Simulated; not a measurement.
# F6PdZn, LDA with spin-orbit coupling: a self-consistent calculation at fixed positions

Program: an electronic-structure code (development build), plane waves with its own PAW datasets. The cell is strained, with displaced atoms. It was generated, and needn't be a real material.

## Input

Lengths are in Å, energies in eV and positions fractional. Keys for the starting density, mixing and convergence are left out.

```yaml
crystal:
  lattice:
    - [2.450147, 4.309968, 0.007736]
    - [-2.506785, 4.342668, -0.021322]
    - [0.045668, -2.891443, 4.691388]
  atoms:
    - { symbol: F, position: [0.247883, 0.611291, 0.769487] }
    - { symbol: F, position: [0.90247, 0.264547, 0.756716] }
    - { symbol: F, position: [0.620221, 0.90442, 0.778867] }
    - { symbol: F, position: [0.742828, 0.376735, 0.225051] }
    - { symbol: F, position: [0.073591, 0.770093, 0.227011] }
    - { symbol: F, position: [0.377193, 0.074107, 0.207743] }
    - { symbol: Pd, position: [0.948718, 0.002178, 0.982149], spin: 1, spin_axis: [0.00829, -0.52466, 0.85127] }
    - { symbol: Zn, position: [0.479813, 0.55463, 0.521493] }
kpoints:
  mp_grid: { grid: [5, 5, 4], shift: [0.5, 0.5, 0.5] }
magnetization:
  noncollinear: true
  spin_orbit: true
scf:
  occupations: { method: fermi_dirac }
hamiltonian:
  pseudopotentials: { kind: paw_fr }
  xc: lda
basis:
  ecutwfc: 420
```

## Result

- Free energy: -14850.0385 eV per cell, -1856.2548 eV per atom (its zero depends on the PAW datasets)
- Energy extrapolated to zero smearing: -14850.0378 eV per cell
- Valence electrons: 72
- k-points at the start of the run: 100
- Spin: spinor wavefunctions, with every site's spin moment under 0.01 μB

Electrons near each atom are the smooth valence density's integral over a sphere (radii in Å: F 0.96, Pd 1.40, Zn 1.40). The spheres may overlap, only waves up to 11 Å⁻¹ are summed, and the values aren't ionic charges.

| Atom | Electrons |
|---|---|
| F 1 | 6.65 |
| F 2 | 6.61 |
| F 3 | 6.90 |
| F 4 | 6.71 |
| F 5 | 6.67 |
| F 6 | 6.59 |
| Pd 7 | 18.61 |
| Zn 8 | 11.36 |

Long-wave Fourier components of the smooth valence density, as its integral over the cell times exp(-iG·r), in electrons:

| h k l | d, Å | Re | Im |
|---|---|---|---|
| 0 0 1 | 4.687 | 10.3 | 3.10 |
| 1 1 -1 | 4.138 | 4.28 | 4.66 |
| 0 1 0 | 4.121 | 6.38 | 3.29 |
| 1 0 0 | 4.101 | 4.95 | 3.76 |
| 0 1 -1 | 3.703 | 24.8 | -1.20 |
| 1 1 0 | 3.679 | 23.9 | 1.37 |
| 1 0 -1 | 3.640 | 22.5 | 4.76 |
| 1 1 -2 | 2.732 | 16.8 | 2.02 |
| 1 0 1 | 2.727 | 14.5 | 3.80 |
| 0 1 1 | 2.712 | 16.5 | -3.96 |
| 1 2 -1 | 2.507 | 3.65 | -0.85 |
| 2 1 -1 | 2.479 | -0.06 | 4.35 |
| 1 -1 0 | 2.478 | 2.16 | 5.92 |
| 0 1 -2 | 2.370 | 2.86 | -1.21 |

This state isn't known to be the ground state.
